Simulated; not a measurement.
# CdS4BiPb, a composed functional: a self-consistent calculation at fixed positions

Program: an electronic-structure code (development build), plane waves with its own PAW datasets. The system is an isolated atom, molecule or cluster in a periodic box.

## Input

Lengths are in Å, energies in eV and positions fractional. Keys for the starting density, mixing and convergence are left out.

```yaml
crystal:
  lattice:
    - [18.546966, 0.0, 0.0]
    - [0.0, 12.799611, 0.0]
    - [0.0, 0.0, 17.24913]
  atoms:
    - { symbol: Cd, position: [0.483605616, 0.500107137, 0.534400937] }
    - { symbol: S, position: [0.361838772, 0.550214572, 0.474389449] }
    - { symbol: S, position: [0.60388102, 0.449785428, 0.592471982] }
    - { symbol: S, position: [0.565258463, 0.539877817, 0.404121319] }
    - { symbol: Bi, position: [0.689594602, 0.493872455, 0.466963571] }
    - { symbol: Pb, position: [0.310405398, 0.489360179, 0.333760499] }
    - { symbol: S, position: [0.401031482, 0.456091531, 0.666239501] }
kpoints:
  mp_grid: { grid: [1, 1, 1], shift: [0.0, 0.0, 0.0] }
magnetization:
  spin_polarized: true
scf:
  occupations: { method: fermi_dirac, width: 0.0246 }
hamiltonian:
  pseudopotentials: { kind: paw }
  xc: { exchange: { b88: 0.73, rpw86: 0.27 }, correlation: lyp }
basis:
  ecutwfc: 420
```

## Result

- Free energy: -36295.3039 eV per cell, -5185.0434 eV per atom (its zero depends on the PAW datasets)
- Energy extrapolated to zero smearing: -36295.3028 eV per cell
- Valence electrons: 73
- k-points at the start of the run: 1
- Spin: collinear
- Total spin moment of the cell: about 1.0 μB

Electrons near each atom are the smooth valence density's integral over a sphere (radii in Å: Cd 1.40, S 1.32, Bi 1.40, Pb 1.40). The spheres may overlap, only waves up to 11 Å⁻¹ are summed, and the values aren't ionic charges. The spin moments are the program's own, from other spheres that don't overlap.

| Atom | Electrons | Spin moment, μB |
|---|---|---|
| Cd 1 | 18.62 | 0.00 |
| S 2 | 5.05 | 0.04 |
| S 3 | 5.07 | 0.03 |
| S 4 | 5.07 | -0.01 |
| Bi 5 | 12.63 | -0.03 |
| Pb 6 | 11.79 | -0.03 |
| S 7 | 4.86 | 0.87 |

Long-wave Fourier components of the smooth valence density, as its integral over the cell times exp(-iG·r), in electrons:

| h k l | d, Å | Re | Im |
|---|---|---|---|
| 1 0 0 | 18.547 | -49.1 | -3.09 |
| 0 0 1 | 17.249 | -58.8 | -6.06 |
| 0 1 0 | 12.800 | -69.1 | -1.53 |
| 1 0 1 | 12.631 | 35.2 | -5.34 |
| 1 0 -1 | 12.631 | 46.6 | -1.62 |
| 1 1 0 | 10.534 | 47.1 | 3.58 |
| 1 -1 0 | 10.534 | 45.7 | 2.15 |
| 0 1 1 | 10.279 | 58.4 | 6.28 |
| 0 1 -1 | 10.279 | 53.1 | -5.74 |
| 2 0 0 | 9.274 | 5.70 | 4.41 |
| 1 1 1 | 8.990 | -37.1 | 5.62 |
| 1 1 -1 | 8.990 | -43.2 | 1.30 |
| 1 -1 1 | 8.990 | -29.4 | 4.54 |
| 1 -1 -1 | 8.990 | -45.4 | 2.19 |

This state isn't known to be the ground state.
